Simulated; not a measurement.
# Pt7RhBa4Cd16, r2SCAN: a self-consistent calculation at fixed positions

Program: an electronic-structure code (development build), plane waves with its own PAW datasets. The cell is a crystal's, with a point defect. It was generated, and needn't be a real material.

## Input

Lengths are in Å, energies in eV and positions fractional. Keys for the starting density, mixing and convergence are left out.

```yaml
crystal:
  lattice:
    - [8.425968, -0.014621, -0.148931]
    - [-0.014621, 8.525755, 0.209752]
    - [-0.158767, 0.223605, 9.171385]
  atoms:
    - { symbol: Pt, position: [0.266931, 0.285684, 0.009096] }
    - { symbol: Pt, position: [0.286167, 0.277648, 0.504656] }
    - { symbol: Pt, position: [0.228886, 0.785905, 0.256883] }
    - { symbol: Pt, position: [0.221991, 0.78509, 0.744076] }
    - { symbol: Pt, position: [0.721485, 0.727706, 0.997849] }
    - { symbol: Pt, position: [0.721039, 0.725726, 0.502223] }
    - { symbol: Pt, position: [0.768283, 0.228004, 0.250698] }
    - { symbol: Rh, position: [0.776476, 0.223407, 0.753535] }
    - { symbol: Ba, position: [0.001726, 0.001557, 0.003442] }
    - { symbol: Ba, position: [0.0056, 0.008207, 0.496421] }
    - { symbol: Ba, position: [0.504057, 0.494599, 0.248144] }
    - { symbol: Ba, position: [0.504332, 0.504285, 0.748197] }
    - { symbol: Cd, position: [0.836989, 0.411119, 0.001241] }
    - { symbol: Cd, position: [0.843214, 0.409075, 0.49672] }
    - { symbol: Cd, position: [0.09083, 0.341463, 0.256557] }
    - { symbol: Cd, position: [0.090209, 0.347983, 0.751896] }
    - { symbol: Cd, position: [0.149905, 0.582588, 3.1e-05] }
    - { symbol: Cd, position: [0.155287, 0.595398, 0.507241] }
    - { symbol: Cd, position: [0.9134, 0.665303, 0.24665] }
    - { symbol: Cd, position: [0.913228, 0.658722, 0.747473] }
    - { symbol: Cd, position: [0.348403, 0.092836, 0.246926] }
    - { symbol: Cd, position: [0.345672, 0.092535, 0.749856] }
    - { symbol: Cd, position: [0.588478, 0.152669, 0.992533] }
    - { symbol: Cd, position: [0.590359, 0.152084, 0.495599] }
    - { symbol: Cd, position: [0.657733, 0.909324, 0.246981] }
    - { symbol: Cd, position: [0.655898, 0.90981, 0.749498] }
    - { symbol: Cd, position: [0.417503, 0.841981, 0.998913] }
    - { symbol: Cd, position: [0.402447, 0.839192, 0.497353] }
kpoints:
  mp_grid: { grid: [2, 2, 2], shift: [0.5, 0.5, 0.0] }
magnetization:
  spin_polarized: false
scf:
  occupations: { method: fermi_dirac, width: 0.0629 }
  lower_state_search: "off"
hamiltonian:
  pseudopotentials: { kind: paw }
  xc: r2scan
basis:
  ecutwfc: 500
```

## Result

- Free energy: -250335.5604 eV per cell, -8940.5557 eV per atom (its zero depends on the PAW datasets)
- Energy extrapolated to zero smearing: -250335.5163 eV per cell
- Valence electrons: 503
- k-points at the start of the run: 4
- Spin: not polarised

Electrons near each atom are the smooth valence density's integral over a sphere (radii in Å: Pt 1.40, Rh 1.40, Ba 1.40, Cd 1.40). The spheres may overlap, only waves up to 11 Å⁻¹ are summed, and the values aren't ionic charges.

| Atom | Electrons |
|---|---|
| Pt 1 | 16.99 |
| Pt 2 | 16.97 |
| Pt 3 | 16.97 |
| Pt 4 | 16.97 |
| Pt 5 | 16.99 |
| Pt 6 | 16.95 |
| Pt 7 | 16.97 |
| Rh 8 | 16.15 |
| Ba 9 | 7.36 |
| Ba 10 | 7.36 |
| Ba 11 | 7.36 |
| Ba 12 | 7.36 |
| Cd 13 | 18.77 |
| Cd 14 | 18.76 |
| Cd 15 | 18.78 |
| Cd 16 | 18.77 |
| Cd 17 | 18.76 |
| Cd 18 | 18.77 |
| Cd 19 | 18.76 |
| Cd 20 | 18.78 |
| Cd 21 | 18.79 |
| Cd 22 | 18.78 |
| Cd 23 | 18.77 |
| Cd 24 | 18.78 |
| Cd 25 | 18.77 |
| Cd 26 | 18.78 |
| Cd 27 | 18.78 |
| Cd 28 | 18.83 |

Long-wave Fourier components of the smooth valence density, as its integral over the cell times exp(-iG·r), in electrons:

| h k l | d, Å | Re | Im |
|---|---|---|---|
| 0 0 1 | 9.159 | -0.91 | -0.70 |
| 0 1 0 | 8.518 | 1.45 | 1.26 |
| 1 0 0 | 8.422 | -2.11 | -0.12 |
| 0 1 1 | 6.395 | -3.21 | -3.08 |
| 1 0 -1 | 6.310 | -0.85 | 2.59 |
| 1 0 1 | 6.095 | 0.82 | 4.78 |
| 0 1 -1 | 6.091 | 1.63 | -0.39 |
| 1 -1 0 | 5.995 | -100 | -1.00 |
| 1 1 0 | 5.982 | -102 | 1.55 |
| 1 -1 -1 | 5.158 | 3.12 | 4.42 |
| 1 1 1 | 5.031 | -6.08 | -1.49 |
| 1 1 -1 | 4.987 | -4.06 | 1.28 |
| 1 -1 1 | 4.886 | 1.12 | 2.34 |
| 0 0 2 | 4.580 | 0.42 | -0.57 |

This state isn't known to be the ground state.
